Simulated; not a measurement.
# Pd4Dy2, PBE: a self-consistent calculation at fixed positions

Program: an electronic-structure code (development build), plane waves with its own PAW datasets. The cell matches entry 1542024 of the Crystallography Open Database, at 0.992 times its volume per atom.

## Input

Lengths are in Å, energies in eV and positions fractional. Keys for the starting density, mixing and convergence are left out.

```yaml
crystal:
  lattice:
    - [-2.01574656, 2.01574656, 4.90920563]
    - [2.01574656, -2.01574656, 4.90920563]
    - [4.03149313, 4.03149313, -9.81841126]
  atoms:
    - { symbol: Pd, position: [0.75, 0.25, 0.25], spin: 1.0 }
    - { symbol: Pd, position: [0.75, 0.25, 0.75], spin: 1.0 }
    - { symbol: Pd, position: [0.25, 0.75, 0.25], spin: 1.0 }
    - { symbol: Pd, position: [0.25, 0.75, 0.75], spin: 1.0 }
    - { symbol: Dy, position: [0.0, 0.0, 0.0], spin: 5.0 }
    - { symbol: Dy, position: [0.0, 0.0, 0.5], spin: 5.0 }
kpoints:
  mp_grid: { grid: [5, 5, 3], shift: [0.0, 0.0, 0.5] }
magnetization:
  spin_polarized: true
scf:
  occupations: { method: fermi_dirac }
hamiltonian:
  pseudopotentials: { kind: paw }
  xc: pbe
basis:
  ecutwfc: 420
```

## Result

- Free energy: -49104.4673 eV per cell, -8184.0779 eV per atom (its zero depends on the PAW datasets)
- Energy extrapolated to zero smearing: -49104.2741 eV per cell
- Valence electrons: 112
- k-points at the start of the run: 24
- Spin: collinear
- Total spin moment of the cell: about 9.3 μB

Electrons near each atom are the smooth valence density's integral over a sphere (radii in Å: Pd 1.40, Dy 1.40). The spheres may overlap, only waves up to 11 Å⁻¹ are summed, and the values aren't ionic charges. The spin moments are the program's own, from other spheres that don't overlap.

| Atom | Electrons | Spin moment, μB |
|---|---|---|
| Pd 1 | 17.15 | 0.00 |
| Pd 2 | 17.15 | 0.00 |
| Pd 3 | 17.15 | 0.00 |
| Pd 4 | 17.15 | 0.00 |
| Dy 5 | 17.65 | 4.59 |
| Dy 6 | 17.65 | 4.59 |

Long-wave Fourier components of the smooth valence density, as its integral over the cell times exp(-iG·r), in electrons:

| h k l | d, Å | Re | Im |
|---|---|---|---|
| 1 1 -2 | 4.909 | -28.6 | 0.00 |
| 1 0 0 | 3.729 | 28.7 | 0.00 |
| 0 1 0 | 3.729 | 28.7 | 0.00 |
| 0 1 -2 | 3.729 | 28.7 | 0.00 |
| 1 0 -2 | 3.729 | 28.7 | 0.00 |
| 0 0 2 | 2.851 | -20.1 | 0.00 |
| 1 -1 0 | 2.851 | -20.1 | 0.00 |
| 2 1 -2 | 2.541 | 22.1 | 0.00 |
| 1 2 -2 | 2.541 | 22.1 | 0.00 |
| 2 1 -4 | 2.541 | 22.1 | 0.00 |
| 1 2 -4 | 2.541 | 22.1 | 0.00 |
| 1 1 0 | 2.465 | 60.4 | 0.00 |
| 1 1 -4 | 2.465 | 60.4 | 0.00 |
| 2 0 -2 | 2.465 | 60.4 | 0.00 |

This state isn't known to be the ground state. An open f shell has many self-consistent states, and a run often ends in a higher one.
